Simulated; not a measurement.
# F6Rb2Cu, RPBE +U: a self-consistent calculation at fixed positions

Program: an electronic-structure code (development build), plane waves with its own PAW datasets. The cell is a known structure type with other elements put in, then strained and with its atoms displaced. It was generated, and needn't be a real material.

## Input

Lengths are in Å, energies in eV and positions fractional. Keys for the starting density, mixing and convergence are left out.

```yaml
crystal:
  lattice:
    - [-3.071945, 3.093625, 4.412278]
    - [3.110116, -3.049461, 4.408036]
    - [3.118429, 3.095945, -4.381027]
  atoms:
    - { symbol: F, position: [0.187147, 0.215615, 0.992878] }
    - { symbol: F, position: [0.808068, 0.806259, 0.99815] }
    - { symbol: F, position: [0.18276, 0.195407, 0.395807] }
    - { symbol: F, position: [0.198348, 0.800721, 0.989615] }
    - { symbol: F, position: [0.82684, 0.803894, 0.621289] }
    - { symbol: F, position: [0.810578, 0.200392, 0.000385] }
    - { symbol: Rb, position: [0.760547, 0.251545, 0.501848] }
    - { symbol: Rb, position: [0.251187, 0.759569, 0.509509] }
    - { symbol: Cu, position: [0.007313, 0.009794, 0.996175] }
kpoints:
  mp_grid: { grid: [4, 4, 4], shift: [0.0, 0.0, 0.0] }
magnetization:
  spin_polarized: true
scf:
  occupations: { method: fermi_dirac }
hamiltonian:
  pseudopotentials: { kind: paw }
  xc: rpbe
  hubbard:
    projectors: all-electron-ortho-atomic
    sites:
      - { species: Cu, l: d, u_eff: 3.82 }
      - { species: F, l: p, u_eff: 0.0 }
    v: [{ species: [Cu, F], l: [d, p], v: 0.7, r_cut: 1.997 }]
basis:
  ecutwfc: 420
```

## Result

- Free energy: -18039.9929 eV per cell, -2004.4437 eV per atom (its zero depends on the PAW datasets)
- Energy extrapolated to zero smearing: -18039.9640 eV per cell
- Valence electrons: 79
- k-points at the start of the run: 36
- Spin: collinear
- Total spin moment of the cell: about 1.0 μB

Electrons near each atom are the smooth valence density's integral over a sphere (radii in Å: F 0.96, Rb 1.40, Cu 1.40). The spheres may overlap, only waves up to 11 Å⁻¹ are summed, and the values aren't ionic charges. The spin moments are the program's own, from other spheres that don't overlap.

| Atom | Electrons | Spin moment, μB |
|---|---|---|
| F 1 | 6.76 | 0.14 |
| F 2 | 6.72 | 0.16 |
| F 3 | 6.70 | 0.04 |
| F 4 | 6.70 | 0.01 |
| F 5 | 6.77 | 0.05 |
| F 6 | 6.74 | 0.02 |
| Rb 7 | 7.45 | 0.00 |
| Rb 8 | 7.45 | 0.00 |
| Cu 9 | 22.20 | 0.53 |

Long-wave Fourier components of the smooth valence density, as its integral over the cell times exp(-iG·r), in electrons:

| h k l | d, Å | Re | Im |
|---|---|---|---|
| 0 1 0 | 5.108 | 29.1 | -1.29 |
| 1 0 0 | 5.090 | 32.1 | -1.02 |
| 1 0 -1 | 5.067 | 28.0 | -1.36 |
| 0 1 -1 | 5.043 | 29.1 | -1.61 |
| 0 0 1 | 4.423 | 19.9 | 2.09 |
| 1 1 -1 | 4.410 | 19.1 | -1.32 |
| 1 -1 0 | 4.357 | 19.5 | 1.17 |
| 1 1 0 | 3.144 | 17.6 | -1.84 |
| 1 -1 -1 | 3.114 | 16.1 | 1.10 |
| 1 1 -2 | 3.103 | 15.9 | -3.00 |
| 2 0 -1 | 3.101 | 16.9 | -1.32 |
| 0 2 -1 | 3.098 | 15.9 | 0.15 |
| 1 -1 1 | 3.094 | 18.0 | 2.08 |
| 0 1 1 | 2.677 | 10.1 | -0.07 |

This state isn't known to be the ground state.
